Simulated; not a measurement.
# Br6Ti2Cs2, r2SCAN: a self-consistent calculation at fixed positions

Program: an electronic-structure code (development build), plane waves with its own PAW datasets. The cell is strained, with displaced atoms. It was generated, and needn't be a real material.

## Input

Lengths are in Å, energies in eV and positions fractional. Keys for the starting density, mixing and convergence are left out.

```yaml
crystal:
  lattice:
    - [3.842627, 6.788321, -0.014492]
    - [-3.659406, 6.682538, -0.112622]
    - [0.081481, -0.060937, 6.205539]
  atoms:
    - { symbol: Br, position: [0.147395, 0.160623, 0.239968] }
    - { symbol: Br, position: [0.844635, 0.293877, 0.725405] }
    - { symbol: Br, position: [0.669065, 0.138605, 0.249414] }
    - { symbol: Br, position: [0.834694, 0.816254, 0.716204] }
    - { symbol: Br, position: [0.183839, 0.657503, 0.250589] }
    - { symbol: Br, position: [0.345874, 0.812818, 0.743834] }
    - { symbol: Ti, position: [0.989341, 0.003944, 0.993472] }
    - { symbol: Ti, position: [0.987492, 0.022182, 0.481103] }
    - { symbol: Cs, position: [0.34061, 0.338681, 0.766699] }
    - { symbol: Cs, position: [0.66487, 0.659812, 0.216294] }
kpoints:
  mp_grid: { grid: [3, 3, 3], shift: [0.0, 0.5, 0.0] }
magnetization:
  spin_polarized: false
scf:
  occupations: { method: fermi_dirac, width: 0.0299 }
  lower_state_search: "off"
hamiltonian:
  pseudopotentials: { kind: paw }
  xc: r2scan
basis:
  ecutwfc: 500
```

## Result

- Free energy: -33152.5640 eV per cell, -3315.2564 eV per atom (its zero depends on the PAW datasets)
- Energy extrapolated to zero smearing: -33152.5519 eV per cell
- Valence electrons: 84
- k-points at the start of the run: 14
- Spin: not polarised

Electrons near each atom are the smooth valence density's integral over a sphere (radii in Å: Br 1.40, Ti 1.40, Cs 1.40). The spheres may overlap, only waves up to 11 Å⁻¹ are summed, and the values aren't ionic charges.

| Atom | Electrons |
|---|---|
| Br 1 | 6.20 |
| Br 2 | 6.31 |
| Br 3 | 6.17 |
| Br 4 | 6.13 |
| Br 5 | 6.14 |
| Br 6 | 6.13 |
| Ti 7 | 10.74 |
| Ti 8 | 10.95 |
| Cs 9 | 6.68 |
| Cs 10 | 6.68 |

Long-wave Fourier components of the smooth valence density, as the integral over the cell of the density times exp(-iG·r), in electrons:

| h k l | d, Å | Re | Im |
|---|---|---|---|
| 1 1 0 | 6.732 | 21.8 | 0.21 |
| 1 0 0 | 6.630 | 19.8 | 1.77 |
| 0 1 0 | 6.474 | 20.3 | -1.03 |
| 0 0 1 | 6.203 | 0.20 | -0.90 |
| 1 1 -1 | 4.608 | 0.88 | 0.44 |
| 1 0 1 | 4.561 | -0.51 | -2.32 |
| 0 1 -1 | 4.553 | -1.55 | 2.07 |
| 1 1 1 | 4.518 | -2.37 | -0.34 |
| 1 0 -1 | 4.499 | -2.39 | -0.01 |
| 0 1 1 | 4.408 | -0.19 | -0.38 |
| 2 1 0 | 3.900 | 17.9 | -1.43 |
| 1 2 0 | 3.804 | 17.6 | -3.03 |
| 1 -1 0 | 3.749 | 17.5 | 5.93 |
| 2 2 0 | 3.366 | 1.56 | -2.38 |

This state isn't known to be the ground state.
